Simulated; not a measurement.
# SnHfRh, ωPBEh: a self-consistent calculation at fixed positions

Program: an electronic-structure code (development build), plane waves with its own PAW datasets. The cell is a known structure type with other elements put in, at an estimated volume. It was generated, and needn't be a real material.

## Input

Lengths are in Å, energies in eV and positions fractional. Keys for the starting density, mixing and convergence are left out.

```yaml
crystal:
  lattice:
    - [0.0, 3.099569, 3.099569]
    - [3.099569, 0.0, 3.099569]
    - [3.099569, 3.099569, 0.0]
  atoms:
    - { symbol: Sn, position: [0.25, 0.25, 0.25] }
    - { symbol: Hf, position: [0.0, 0.0, 0.0] }
    - { symbol: Rh, position: [0.5, 0.5, 0.5] }
kpoints:
  mp_grid: { grid: [3, 3, 3], shift: [0, 0, 0] }
magnetization:
  spin_polarized: false
scf:
  occupations: { method: fermi_dirac }
hamiltonian:
  pseudopotentials: { kind: paw }
  xc: wpbeh
basis:
  ecutwfc: 420
```

## Result

The hybrid ran on the mesh above. Its free energy and density were then corrected to a 5×5×5 mesh, by adding the change that a PBE run showed between the two meshes.

- Free energy: -28140.0618 eV per cell, -9380.0206 eV per atom (its zero depends on the PAW datasets)
- Valence electrons: 57
- k-points at the start of the run: 4
- Spin: not polarised

Electrons near each atom are the smooth valence density's integral over a sphere (radii in Å: Sn 1.40, Hf 1.40, Rh 1.40). The spheres may overlap, only waves up to 11 Å⁻¹ are summed, and the values aren't ionic charges.

| Atom | Electrons |
|---|---|
| Sn 1 | 12.88 |
| Hf 2 | 23.96 |
| Rh 3 | 16.36 |

Long-wave Fourier components of the smooth valence density, as the integral over the cell of the density times exp(-iG·r), in electrons:

| h k l | d, Å | Re | Im |
|---|---|---|---|
| 0 0 1 | 3.579 | 6.92 | -9.35 |
| 0 1 0 | 3.579 | 6.92 | -9.35 |
| 1 0 0 | 3.579 | 6.92 | -9.35 |
| 1 1 1 | 3.579 | 6.92 | 9.35 |
| 0 1 1 | 3.100 | 20.2 | 0.00 |
| 1 0 1 | 3.100 | 20.2 | 0.00 |
| 1 1 0 | 3.100 | 20.2 | 0.00 |
| 0 1 -1 | 2.192 | 26.8 | 0.00 |
| 1 0 -1 | 2.192 | 26.8 | 0.00 |
| 1 1 2 | 2.192 | 26.8 | 0.00 |
| 1 -1 0 | 2.192 | 26.8 | 0.00 |
| 1 2 1 | 2.192 | 26.8 | 0.00 |
| 2 1 1 | 2.192 | 26.8 | 0.00 |
| 0 1 2 | 1.869 | 5.27 | 4.66 |

This state isn't known to be the ground state.
